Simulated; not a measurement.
# TeLi2, PBE with spin-orbit coupling: a self-consistent calculation at fixed positions

Program: an electronic-structure code (development build), plane waves with its own PAW datasets. The cell matches entry 1010875 of the Crystallography Open Database, at 1.030 times its volume per atom.

## Input

Lengths are in Å, energies in eV and positions fractional. Keys for the starting density, mixing and convergence are left out.

```yaml
crystal:
  lattice:
    - [0.0, 3.28378583, 3.28378583]
    - [3.28378583, 0.0, 3.28378583]
    - [3.28378583, 3.28378583, 0.0]
  atoms:
    - { symbol: Te, position: [0.0, 0.0, 0.0] }
    - { symbol: Li, position: [0.25, 0.25, 0.25] }
    - { symbol: Li, position: [0.75, 0.75, 0.75] }
kpoints:
  mp_grid: { grid: [5, 5, 5], shift: [0.0, 0.0, 0.0] }
magnetization:
  noncollinear: true
  spin_orbit: true
scf:
  occupations: { method: gaussian, width: 0.0631 }
hamiltonian:
  pseudopotentials: { kind: paw_fr }
  xc: pbe
basis:
  ecutwfc: 420
```

## Result

- Free energy: -7395.1650 eV per cell, -2465.0550 eV per atom (its zero depends on the PAW datasets)
- Energy extrapolated to zero smearing: -7395.1650 eV per cell
- Valence electrons: 22
- k-points at the start of the run: 10
- Spin: spinor wavefunctions, with every site's spin moment under 0.01 μB

Electrons near each atom are the smooth valence density's integral over a sphere (radii in Å: Te 1.40, Li 1.40). The spheres may overlap, only waves up to 11 Å⁻¹ are summed, and the values aren't ionic charges.

| Atom | Electrons |
|---|---|
| Te 1 | 14.22 |
| Li 2 | 2.60 |
| Li 3 | 2.60 |

Long-wave Fourier components of the smooth valence density, as its integral over the cell times exp(-iG·r), in electrons:

| h k l | d, Å | Re | Im |
|---|---|---|---|
| 0 0 1 | 3.792 | 11.3 | 0.00 |
| 0 1 0 | 3.792 | 11.3 | 0.00 |
| 1 0 0 | 3.792 | 11.3 | 0.00 |
| 1 1 1 | 3.792 | 11.3 | 0.00 |
| 0 1 1 | 3.284 | 6.36 | 0.00 |
| 1 0 1 | 3.284 | 6.36 | 0.00 |
| 1 1 0 | 3.284 | 6.36 | 0.00 |
| 0 1 -1 | 2.322 | 10.4 | 0.00 |
| 1 0 -1 | 2.322 | 10.4 | 0.00 |
| 1 1 2 | 2.322 | 10.4 | 0.00 |
| 1 -1 0 | 2.322 | 10.4 | 0.00 |
| 1 2 1 | 2.322 | 10.4 | 0.00 |
| 2 1 1 | 2.322 | 10.4 | 0.00 |
| 0 1 2 | 1.980 | 5.82 | 0.00 |

This state isn't known to be the ground state.
